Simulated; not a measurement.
# Ga8Tm2Na2, PBE: a self-consistent calculation at fixed positions

Program: an electronic-structure code (development build), plane waves with its own PAW datasets. The cell is a known structure type with other elements put in, then strained and with its atoms displaced. It was generated, and needn't be a real material.

## Input

Lengths are in Å, energies in eV and positions fractional. Keys for the starting density, mixing and convergence are left out.

```yaml
crystal:
  lattice:
    - [6.806872, 4.016534, -0.090124]
    - [-2.175852, 3.855271, -0.037153]
    - [-0.042161, -0.092631, 7.321932]
  atoms:
    - { symbol: Ga, position: [0.328941, 0.019689, 0.232469] }
    - { symbol: Ga, position: [0.848427, 0.509149, 0.220544] }
    - { symbol: Ga, position: [0.366743, 0.967707, 0.738599] }
    - { symbol: Ga, position: [0.853459, 0.5184, 0.812843] }
    - { symbol: Ga, position: [0.17344, 0.45946, 0.312444] }
    - { symbol: Ga, position: [0.692149, 0.992051, 0.304788] }
    - { symbol: Ga, position: [0.166492, 0.506531, 0.698242] }
    - { symbol: Ga, position: [0.623078, 0.986578, 0.682887] }
    - { symbol: Tm, position: [0.985573, 0.959127, 0.008351], spin: 2.0 }
    - { symbol: Tm, position: [0.49888, 0.472974, 0.977171], spin: -2.0 }
    - { symbol: Na, position: [0.006192, 0.988025, 0.497484] }
    - { symbol: Na, position: [0.501053, 0.511514, 0.489778] }
kpoints:
  mp_grid: { grid: [3, 4, 3], shift: [0.0, 0.0, 0.5] }
magnetization:
  spin_polarized: true
scf:
  occupations: { method: fermi_dirac }
hamiltonian:
  pseudopotentials: { kind: paw }
  xc: pbe
basis:
  ecutwfc: 420
```

## Result

- Free energy: -59062.1573 eV per cell, -4921.8464 eV per atom (its zero depends on the PAW datasets)
- Energy extrapolated to zero smearing: -59061.9031 eV per cell
- Valence electrons: 168
- k-points at the start of the run: 19
- Spin: collinear
- Total spin moment of the cell: about 2.6 μB

Electrons near each atom are the smooth valence density's integral over a sphere (radii in Å: Ga 1.40, Tm 1.40, Na 1.40). The spheres may overlap, only waves up to 11 Å⁻¹ are summed, and the values aren't ionic charges. The spin moments are the program's own, from other spheres that don't overlap.

| Atom | Electrons | Spin moment, μB |
|---|---|---|
| Ga 1 | 11.98 | 0.00 |
| Ga 2 | 12.11 | 0.00 |
| Ga 3 | 12.30 | 0.00 |
| Ga 4 | 12.01 | 0.00 |
| Ga 5 | 12.04 | 0.00 |
| Ga 6 | 11.97 | 0.00 |
| Ga 7 | 11.94 | 0.00 |
| Ga 8 | 12.24 | 0.00 |
| Tm 9 | 20.88 | 1.30 |
| Tm 10 | 20.78 | 1.32 |
| Na 11 | 8.37 | 0.00 |
| Na 12 | 8.44 | 0.00 |

Long-wave Fourier components of the smooth valence density, as its integral over the cell times exp(-iG·r), in electrons:

| h k l | d, Å | Re | Im |
|---|---|---|---|
| 1 0 0 | 7.901 | -0.93 | -0.06 |
| 0 0 1 | 7.320 | 15.2 | 0.51 |
| 1 0 -1 | 5.431 | 2.69 | 15.8 |
| 1 0 1 | 5.310 | 6.89 | -2.19 |
| 0 1 0 | 4.426 | -0.25 | 4.63 |
| 2 0 0 | 3.950 | 18.8 | 6.88 |
| 1 1 0 | 3.893 | 0.36 | 8.98 |
| 1 -1 0 | 3.830 | 9.21 | -3.16 |
| 0 1 -1 | 3.815 | 0.07 | 4.43 |
| 0 1 1 | 3.760 | -12.2 | -2.24 |
| 0 0 2 | 3.660 | -17.3 | 4.02 |
| 2 0 -1 | 3.510 | 21.2 | 7.91 |
| 1 1 -1 | 3.474 | 22.2 | -6.54 |
| 2 0 1 | 3.444 | 25.6 | 35.1 |

This state isn't known to be the ground state. An open f shell has many self-consistent states, and a run often ends in a higher one.
